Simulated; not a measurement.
# O2Tl2F2Ca2, PBE: a self-consistent calculation at fixed positions

Program: an electronic-structure code (development build), plane waves with its own PAW datasets. The cell is a known structure type with other elements put in, at an estimated volume. It was generated, and needn't be a real material.

## Input

Lengths are in Å, energies in eV and positions fractional. Keys for the starting density, mixing and convergence are left out.

```yaml
crystal:
  lattice:
    - [2.639913, 2.639913, 0.0]
    - [2.639913, -2.639913, 0.0]
    - [0.0, 0.0, -13.386725]
  atoms:
    - { symbol: O, position: [0.25, 0.25, 0.0] }
    - { symbol: O, position: [0.75, 0.75, 0.0] }
    - { symbol: Tl, position: [0.25, 0.75, 0.9051] }
    - { symbol: Tl, position: [0.75, 0.25, 0.0949] }
    - { symbol: F, position: [0.25, 0.25, 0.5] }
    - { symbol: F, position: [0.75, 0.75, 0.5] }
    - { symbol: Ca, position: [0.25, 0.75, 0.5994] }
    - { symbol: Ca, position: [0.75, 0.25, 0.4006] }
kpoints:
  mp_grid: { grid: [5, 5, 2], shift: [0.0, 0.0, 0.5] }
magnetization:
  spin_polarized: false
scf:
  occupations: { method: fermi_dirac, width: 0.0647 }
  lower_state_search: "off"
hamiltonian:
  pseudopotentials: { kind: paw }
  xc: pbe
basis:
  ecutwfc: 420
```

## Result

- Free energy: -29274.5914 eV per cell, -3659.3239 eV per atom (its zero depends on the PAW datasets)
- Energy extrapolated to zero smearing: -29274.5591 eV per cell
- Valence electrons: 72
- k-points at the start of the run: 6
- Spin: not polarised

Electrons near each atom are the smooth valence density's integral over a sphere (radii in Å: O 0.95, Tl 1.40, F 0.96, Ca 1.40). The spheres may overlap, only waves up to 11 Å⁻¹ are summed, and the values aren't ionic charges.

| Atom | Electrons |
|---|---|
| O 1 | 5.60 |
| O 2 | 5.60 |
| Tl 3 | 11.30 |
| Tl 4 | 11.30 |
| F 5 | 6.76 |
| F 6 | 6.76 |
| Ca 7 | 8.46 |
| Ca 8 | 8.46 |

Long-wave Fourier components of the smooth valence density, as its integral over the cell times exp(-iG·r), in electrons:

| h k l | d, Å | Re | Im |
|---|---|---|---|
| 0 0 1 | 13.387 | 3.36 | 0.00 |
| 0 0 2 | 6.693 | 38.3 | 0.00 |
| 0 0 3 | 4.462 | -2.06 | 0.00 |
| 0 1 1 | 3.596 | -16.7 | 0.00 |
| 0 1 -1 | 3.596 | 16.7 | 0.00 |
| 1 0 1 | 3.596 | 16.7 | 0.00 |
| 1 0 -1 | 3.596 | -16.7 | 0.00 |
| 0 0 4 | 3.347 | 0.42 | 0.00 |
| 0 1 2 | 3.260 | -2.72 | 0.00 |
| 0 1 -2 | 3.260 | 2.72 | 0.00 |
| 1 0 2 | 3.260 | 2.72 | 0.00 |
| 1 0 -2 | 3.260 | -2.72 | 0.00 |
| 0 1 3 | 2.863 | -23.1 | 0.00 |
| 0 1 -3 | 2.863 | 23.1 | 0.00 |

This state isn't known to be the ground state.
